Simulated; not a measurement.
# O6Si2V2, PBE +U: a self-consistent calculation at fixed positions

Program: an electronic-structure code (development build), plane waves with its own PAW datasets. The cell is a known structure type with other elements put in, at an estimated volume. It was generated, and needn't be a real material.

## Input

Lengths are in Å, energies in eV and positions fractional. Keys for the starting density, mixing and convergence are left out.

```yaml
crystal:
  lattice:
    - [2.41165271, 0.0, 0.0]
    - [1.20582685, -3.94415966, 0.0]
    - [0.0, 0.0, -5.98309404]
  atoms:
    - { symbol: O, position: [0.073, 0.854, 0.75] }
    - { symbol: O, position: [0.927, 0.146, 0.25] }
    - { symbol: Si, position: [0.0, 0.0, 0.0] }
    - { symbol: Si, position: [0.0, 0.0, 0.5] }
    - { symbol: O, position: [0.363, 0.274, 0.559] }
    - { symbol: O, position: [0.637, 0.726, 0.059] }
    - { symbol: O, position: [0.637, 0.726, 0.441] }
    - { symbol: O, position: [0.363, 0.274, 0.941] }
    - { symbol: V, position: [0.253, 0.494, 0.25], spin: 1.5 }
    - { symbol: V, position: [0.747, 0.506, 0.75], spin: -1.5 }
kpoints:
  mp_grid: { grid: [8, 5, 3], shift: [0.0, 0.5, 0.5] }
magnetization:
  spin_polarized: true
scf:
  occupations: { method: fermi_dirac }
hamiltonian:
  pseudopotentials: { kind: paw }
  xc: pbe
  hubbard:
    projectors: all-electron-ortho-atomic
    sites: [{ species: V, l: d, u_eff: 5.27 }]
    double_counting: amf
basis:
  ecutwfc: 420
```

## Result

- Free energy: -10493.8074 eV per cell, -1049.3807 eV per atom (its zero depends on the PAW datasets)
- Energy extrapolated to zero smearing: -10493.8074 eV per cell
- Valence electrons: 70
- k-points at the start of the run: 61 (the crystal's symmetry wasn't imposed)
- Spin: collinear
- Total spin moment of the cell: about 0.0 μB

Electrons near each atom are the smooth valence density's integral over a sphere (radii in Å: O 0.95, Si 1.40, V 1.40). The spheres may overlap, only waves up to 11 Å⁻¹ are summed, and the values aren't ionic charges. The spin moments are the program's own, from other spheres that don't overlap.

| Atom | Electrons | Spin moment, μB |
|---|---|---|
| O 1 | 6.40 | -0.02 |
| O 2 | 6.40 | 0.02 |
| Si 3 | 10.04 | 0.00 |
| Si 4 | 10.04 | 0.00 |
| O 5 | 6.31 | 0.02 |
| O 6 | 6.31 | 0.00 |
| O 7 | 6.31 | -0.02 |
| O 8 | 6.31 | 0.00 |
| V 9 | 15.21 | 0.62 |
| V 10 | 15.21 | -0.62 |

Long-wave Fourier components of the smooth valence density, as its integral over the cell times exp(-iG·r), in electrons:

| h k l | d, Å | Re | Im |
|---|---|---|---|
| 0 1 0 | 3.944 | -13.1 | 0.00 |
| 0 1 1 | 3.293 | -1.39 | 0.00 |
| 0 1 -1 | 3.293 | 1.39 | 0.00 |
| 0 0 2 | 2.991 | -11.0 | 0.00 |
| 0 1 2 | 2.384 | 8.84 | 0.00 |
| 0 1 -2 | 2.384 | 8.84 | 0.00 |
| 1 1 0 | 2.306 | -2.53 | 0.00 |
| 1 0 0 | 2.306 | -2.53 | 0.00 |
| 1 1 1 | 2.152 | 6.06 | 0.00 |
| 1 1 -1 | 2.152 | -6.07 | 0.00 |
| 1 0 1 | 2.152 | -6.07 | 0.00 |
| 1 0 -1 | 2.152 | 6.06 | 0.00 |
| 0 2 0 | 1.972 | -1.71 | 0.00 |
| 0 2 1 | 1.873 | -6.00 | 0.00 |

This state isn't known to be the ground state.
